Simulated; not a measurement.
# K2Mn2P2, PBE: a self-consistent calculation at fixed positions

Program: an electronic-structure code (development build), plane waves with its own PAW datasets. The cell is a crystal's, with a point defect. It was generated, and needn't be a real material.

## Input

Lengths are in Å, energies in eV and positions fractional. Keys for the starting density, mixing and convergence are left out.

```yaml
crystal:
  lattice:
    - [4.145124, -0.006756, 0.003701]
    - [-0.006756, 4.133732, -0.004621]
    - [0.006657, -0.008311, 7.438483]
  atoms:
    - { symbol: K, position: [0.975303, 0.481566, 0.633656], spin: 0.0 }
    - { symbol: K, position: [0.500633, 0.001716, 0.365975], spin: 0.0 }
    - { symbol: Mn, position: [0.00086, 0.493838, 0.194354], spin: 4.5 }
    - { symbol: P, position: [0.490573, 0.008022, 0.814597], spin: 0.0 }
    - { symbol: Mn, position: [0.011683, 0.028626, 0.000227], spin: 4.5 }
    - { symbol: P, position: [0.481525, 0.505483, 0.99651], spin: 0.0 }
kpoints:
  mp_grid: { grid: [4, 4, 3], shift: [0.0, 0.0, 0.5] }
magnetization:
  spin_polarized: true
scf:
  occupations: { method: fermi_dirac }
hamiltonian:
  pseudopotentials: { kind: paw }
  xc: pbe
total_charge: 1
basis:
  ecutwfc: 420
```

## Result

- Free energy: -12391.7164 eV per cell, -2065.2861 eV per atom (its zero depends on the PAW datasets)
- Energy extrapolated to zero smearing: -12391.6530 eV per cell
- Valence electrons: 57
- k-points at the start of the run: 26
- Spin: collinear
- Total spin moment of the cell: about 0.8 μB

Electrons near each atom are the smooth valence density's integral over a sphere (radii in Å: K 1.40, Mn 1.40, P 1.39). The spheres may overlap, only waves up to 11 Å⁻¹ are summed, and the values aren't ionic charges. The spin moments are the program's own, from other spheres that don't overlap.

| Atom | Electrons | Spin moment, μB |
|---|---|---|
| K 1 | 7.87 | 0.03 |
| K 2 | 7.89 | 0.06 |
| Mn 3 | 14.18 | 3.51 |
| P 4 | 4.44 | 0.07 |
| Mn 5 | 14.22 | -3.27 |
| P 6 | 4.41 | 0.01 |

Long-wave Fourier components of the smooth valence density, as its integral over the cell times exp(-iG·r), in electrons:

| h k l | d, Å | Re | Im |
|---|---|---|---|
| 0 0 1 | 7.439 | 14.1 | -9.17 |
| 1 0 0 | 4.145 | 18.4 | -0.47 |
| 0 1 0 | 4.134 | -0.02 | -3.51 |
| 0 0 2 | 3.719 | 1.97 | -5.65 |
| 1 0 1 | 3.624 | 11.4 | -6.30 |
| 1 0 -1 | 3.618 | 12.6 | 2.63 |
| 0 1 -1 | 3.617 | 5.64 | -5.90 |
| 0 1 1 | 3.610 | 5.92 | 2.53 |
| 1 -1 0 | 2.932 | -9.96 | 1.37 |
| 1 1 0 | 2.922 | -10.0 | -4.05 |
| 1 0 2 | 2.771 | 2.61 | -17.6 |
| 0 1 -2 | 2.768 | 15.3 | -17.8 |
| 1 0 -2 | 2.766 | 1.18 | 15.8 |
| 0 1 2 | 2.762 | 13.9 | 15.2 |

This state isn't known to be the ground state.
